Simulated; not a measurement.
# Eu2O3, a composed functional: a self-consistent calculation at fixed positions

Program: an electronic-structure code (development build), plane waves with its own PAW datasets. The cell is a known structure type with other elements put in, at an estimated volume. It was generated, and needn't be a real material.

## Input

Lengths are in Å, energies in eV and positions fractional. Keys for the starting density, mixing and convergence are left out.

```yaml
crystal:
  lattice:
    - [3.995773, 0.0, 0.0]
    - [-1.997886, 3.460443, 0.0]
    - [0.0, 0.0, 6.253801]
  atoms:
    - { symbol: Eu, position: [0.3333, 0.6667, 0.25], spin: 7.0 }
    - { symbol: Eu, position: [0.6667, 0.3333, 0.75], spin: 7.0 }
    - { symbol: O, position: [0.25, 0.25, 0.0] }
    - { symbol: O, position: [0.75, 0.0, 0.0] }
    - { symbol: O, position: [0.0, 0.75, 0.0] }
kpoints:
  mp_grid: { grid: [3, 3, 2], shift: [0, 0, 0] }
magnetization:
  spin_polarized: true
scf:
  occupations: { method: fermi_dirac }
hamiltonian:
  pseudopotentials: { kind: paw }
  xc:
    exchange: pbe
    correlation: pbe
    exx: { coeff: 0.255, omega: 0.174 }
basis:
  ecutwfc: 420
```

## Result

The hybrid ran on the mesh above. Its free energy and density were then corrected to a 5×5×3 mesh, by adding the change that a PBE run showed between the two meshes.

- Free energy: -19233.0089 eV per cell, -3846.6018 eV per atom (its zero depends on the PAW datasets)
- Valence electrons: 52
- k-points at the start of the run: 8
- Spin: collinear
- Total spin moment of the cell: about 11.9 μB

Electrons near each atom are the smooth valence density's integral over a sphere (radii in Å: Eu 1.40, O 0.95). The spheres may overlap, only waves up to 11 Å⁻¹ are summed, and the values aren't ionic charges. The spin moments are the program's own, from other spheres that don't overlap.

| Atom | Electrons | Spin moment, μB |
|---|---|---|
| Eu 1 | 15.13 | 6.49 |
| Eu 2 | 15.13 | 6.49 |
| O 3 | 5.68 | -0.79 |
| O 4 | 5.68 | -0.79 |
| O 5 | 5.68 | -0.79 |

Long-wave Fourier components of the smooth valence density, as the integral over the cell of the density times exp(-iG·r), in electrons:

| h k l | d, Å | Re | Im |
|---|---|---|---|
| 0 0 1 | 6.254 | 17.0 | 0.00 |
| 0 1 0 | 3.460 | -6.27 | 0.00 |
| 1 0 0 | 3.460 | -6.27 | 0.00 |
| 1 -1 0 | 3.460 | -6.28 | 0.00 |
| 0 0 2 | 3.127 | -6.57 | 0.00 |
| 0 1 1 | 3.028 | 21.5 | 0.00 |
| 0 1 -1 | 3.028 | -12.8 | 0.00 |
| 1 0 1 | 3.028 | -12.8 | 0.00 |
| 1 0 -1 | 3.028 | 21.5 | 0.00 |
| 1 -1 1 | 3.028 | 21.5 | 0.00 |
| 1 -1 -1 | 3.028 | -12.8 | 0.00 |
| 0 1 2 | 2.320 | 10.7 | 0.00 |
| 0 1 -2 | 2.320 | 11.2 | 0.00 |
| 1 0 2 | 2.320 | 11.2 | 0.00 |

This state isn't known to be the ground state. The atoms' spin moments are those before the correction to the finer mesh.
